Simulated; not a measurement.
# Br2F2Zn2P2, a composed functional: a self-consistent calculation at fixed positions

Program: an electronic-structure code (development build), plane waves with its own PAW datasets. The cell is disordered. It was generated, and needn't be a real material.

## Input

Lengths are in Å, energies in eV and positions fractional. Keys for the starting density, mixing and convergence are left out.

```yaml
crystal:
  lattice:
    - [5.209349, -0.287072, 0.534552]
    - [0.850773, 5.539868, 0.190152]
    - [-0.18277, 1.657193, 5.66215]
  atoms:
    - { symbol: Br, position: [0.871163, 0.348412, 0.139218] }
    - { symbol: Br, position: [0.341247, 0.711901, 0.339073] }
    - { symbol: F, position: [0.950684, 0.768971, 0.815671] }
    - { symbol: F, position: [0.102494, 0.063576, 0.920938] }
    - { symbol: Zn, position: [0.828367, 0.464077, 0.606637] }
    - { symbol: Zn, position: [0.310871, 0.160014, 0.509658] }
    - { symbol: P, position: [0.360937, 0.520454, 0.933302] }
    - { symbol: P, position: [0.608885, 0.030499, 0.939092] }
kpoints:
  mp_grid: { grid: [4, 4, 3], shift: [0.0, 0.0, 0.5] }
magnetization:
  spin_polarized: false
scf:
  occupations: { method: fermi_dirac }
  lower_state_search: "off"
hamiltonian:
  pseudopotentials: { kind: paw }
  xc:
    exchange: { pbe: { weight: 1.0, kappa: 0.488, mu: 0.2647 } }
    correlation: lyp
basis:
  ecutwfc: 420
```

## Result

- Free energy: -15387.8710 eV per cell, -1923.4839 eV per atom (its zero depends on the PAW datasets)
- Energy extrapolated to zero smearing: -15387.8082 eV per cell
- Valence electrons: 62
- k-points at the start of the run: 26
- Spin: not polarised

Electrons near each atom are the smooth valence density's integral over a sphere (radii in Å: Br 1.40, F 0.96, Zn 1.40, P 1.39). The spheres may overlap, only waves up to 11 Å⁻¹ are summed, and the values aren't ionic charges.

| Atom | Electrons |
|---|---|
| Br 1 | 5.95 |
| Br 2 | 5.95 |
| F 3 | 6.59 |
| F 4 | 6.60 |
| Zn 5 | 10.77 |
| Zn 6 | 10.79 |
| P 7 | 3.79 |
| P 8 | 3.75 |

Long-wave Fourier components of the smooth valence density, as its integral over the cell times exp(-iG·r), in electrons:

| h k l | d, Å | Re | Im |
|---|---|---|---|
| 0 0 1 | 5.620 | -3.13 | 10.5 |
| 0 1 0 | 5.319 | -2.00 | -6.57 |
| 1 0 0 | 5.217 | 8.34 | -3.47 |
| 0 1 1 | 4.622 | 4.87 | 6.16 |
| 1 1 0 | 3.902 | -4.85 | -11.8 |
| 1 0 1 | 3.866 | 1.28 | 11.5 |
| 1 0 -1 | 3.782 | 11.2 | -5.38 |
| 1 1 1 | 3.636 | 9.28 | 2.65 |
| 1 -1 0 | 3.570 | 0.67 | -15.0 |
| 0 1 -1 | 3.386 | 7.92 | 5.42 |
| 1 -1 -1 | 3.307 | -7.63 | 4.52 |
| 1 1 -1 | 2.898 | 11.9 | 10.4 |
| 0 1 2 | 2.868 | -3.72 | -0.24 |
| 0 0 2 | 2.810 | 9.47 | 1.16 |

This state isn't known to be the ground state.
